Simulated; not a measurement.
# AgBr, BLYP: a self-consistent calculation at fixed positions

Program: an electronic-structure code (development build), plane waves with its own PAW datasets. The cell is a known structure type with other elements put in, then strained and with its atoms displaced. It was generated, and needn't be a real material.

## Input

Lengths are in Å, energies in eV and positions fractional. Keys for the starting density, mixing and convergence are left out.

```yaml
crystal:
  lattice:
    - [3.853499, 0.020616, -0.047082]
    - [0.020616, 3.788519, 2.2e-05]
    - [-0.047082, 2.2e-05, 3.84407]
  atoms:
    - { symbol: Ag, position: [0.02167, 0.004079, 0.984876] }
    - { symbol: Br, position: [0.470791, 0.485089, 0.539712] }
kpoints:
  mp_grid: { grid: [5, 5, 5], shift: [0.0, 0.5, 0.5] }
magnetization:
  spin_polarized: false
scf:
  occupations: { method: fermi_dirac }
  lower_state_search: "off"
hamiltonian:
  pseudopotentials: { kind: paw }
  xc: blyp
basis:
  ecutwfc: 420
```

## Result

- Free energy: -10400.8470 eV per cell, -5200.4235 eV per atom (its zero depends on the PAW datasets)
- Energy extrapolated to zero smearing: -10400.8468 eV per cell
- Valence electrons: 26
- k-points at the start of the run: 63
- Spin: not polarised

Electrons near each atom are the smooth valence density's integral over a sphere (radii in Å: Ag 1.40, Br 1.40). The spheres may overlap, only waves up to 11 Å⁻¹ are summed, and the values aren't ionic charges.

| Atom | Electrons |
|---|---|
| Ag 1 | 17.71 |
| Br 2 | 5.99 |

Long-wave Fourier components of the smooth valence density, as its integral over the cell times exp(-iG·r), in electrons:

| h k l | d, Å | Re | Im |
|---|---|---|---|
| 1 0 0 | 3.853 | 10.4 | -2.75 |
| 0 0 1 | 3.843 | 10.5 | 2.42 |
| 0 1 0 | 3.788 | 10.4 | -0.76 |
| 1 0 -1 | 2.755 | 13.7 | -1.73 |
| 1 1 0 | 2.716 | 13.8 | -1.26 |
| 0 1 1 | 2.698 | 13.9 | 0.46 |
| 0 1 -1 | 2.698 | 13.7 | -0.65 |
| 1 0 1 | 2.688 | 13.9 | -0.63 |
| 1 -1 0 | 2.687 | 13.8 | -1.08 |
| 1 1 -1 | 2.236 | 8.34 | -3.11 |
| 1 -1 -1 | 2.220 | 8.31 | -2.38 |
| 1 1 1 | 2.200 | 8.37 | -0.67 |
| 1 -1 1 | 2.184 | 8.36 | 0.03 |
| 2 0 0 | 1.926 | 8.29 | -1.95 |

This state isn't known to be the ground state.
